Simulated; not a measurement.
# SbNi2Li3O6, a composed functional: a self-consistent calculation at fixed positions

Program: an electronic-structure code (development build), plane waves with its own PAW datasets. The cell matches entry 7017668 of the Crystallography Open Database, at 1.004 times its volume per atom. It carries a charge of -2 e.

## Input

Lengths are in Å, energies in eV and positions fractional. Keys for the starting density, mixing and convergence are left out.

```yaml
crystal:
  lattice:
    - [2.59532, 4.490684, 0.0]
    - [2.59532, -4.490684, 0.0]
    - [1.74088, 0.0, -4.863417]
  atoms:
    - { symbol: Sb, position: [0.0, 0.0, 0.0] }
    - { symbol: Ni, position: [0.3337, 0.6663, 0.0] }
    - { symbol: Ni, position: [0.6663, 0.3337, 0.0] }
    - { symbol: Li, position: [0.164, 0.836, 0.5] }
    - { symbol: Li, position: [0.836, 0.164, 0.5] }
    - { symbol: Li, position: [0.5, 0.5, 0.5] }
    - { symbol: O, position: [0.7632, 0.7632, 0.771] }
    - { symbol: O, position: [0.2368, 0.2368, 0.229] }
    - { symbol: O, position: [0.4083, 0.0873, 0.7717] }
    - { symbol: O, position: [0.9127, 0.5917, 0.2283] }
    - { symbol: O, position: [0.5917, 0.9127, 0.2283] }
    - { symbol: O, position: [0.0873, 0.4083, 0.7717] }
kpoints:
  mp_grid: { grid: [4, 4, 4], shift: [0.5, 0.5, 0.5] }
magnetization:
  spin_polarized: false
scf:
  occupations: { method: fermi_dirac }
  lower_state_search: "off"
hamiltonian:
  pseudopotentials: { kind: paw }
  xc: { exchange: { rpw86: 0.7, slater: 0.3 }, correlation: lda }
total_charge: -2
basis:
  ecutwfc: 420
```

## Result

- Free energy: -22274.2271 eV per cell, -1856.1856 eV per atom (its zero depends on the PAW datasets)
- Energy extrapolated to zero smearing: -22274.0337 eV per cell
- Valence electrons: 98
- k-points at the start of the run: 20
- Spin: not polarised

Electrons near each atom are the smooth valence density's integral over a sphere (radii in Å: Sb 1.40, Ni 1.38, Li 1.40, O 0.95). The spheres may overlap, only waves up to 11 Å⁻¹ are summed, and the values aren't ionic charges.

| Atom | Electrons |
|---|---|
| Sb 1 | 14.10 |
| Ni 2 | 18.10 |
| Ni 3 | 18.10 |
| Li 4 | 3.23 |
| Li 5 | 3.23 |
| Li 6 | 3.27 |
| O 7 | 5.84 |
| O 8 | 5.84 |
| O 9 | 5.81 |
| O 10 | 5.81 |
| O 11 | 5.81 |
| O 12 | 5.81 |

Long-wave Fourier components of the smooth valence density, as the integral over the cell of the density times exp(-iG·r), in electrons:

| h k l | d, Å | Re | Im |
|---|---|---|---|
| 0 0 1 | 4.863 | 41.0 | 0.00 |
| 1 -1 0 | 4.491 | -2.72 | 0.00 |
| 0 1 0 | 4.293 | -3.50 | 0.00 |
| 1 0 0 | 4.293 | -3.50 | 0.00 |
| 0 1 1 | 3.830 | -4.00 | 0.00 |
| 1 0 1 | 3.830 | -4.00 | 0.00 |
| 1 -1 1 | 3.299 | -4.77 | 0.00 |
| 1 -1 -1 | 3.299 | -4.77 | 0.00 |
| 0 1 -1 | 2.829 | -5.58 | 0.00 |
| 1 0 -1 | 2.829 | -5.58 | 0.00 |
| 1 1 1 | 2.556 | 23.8 | 0.00 |
| 2 -1 0 | 2.553 | 28.3 | 0.00 |
| 1 -2 0 | 2.553 | 28.3 | 0.00 |
| 0 1 2 | 2.450 | -5.51 | 0.00 |

This state isn't known to be the ground state. Spin polarisation was switched off, and a magnetic state may lie much lower.
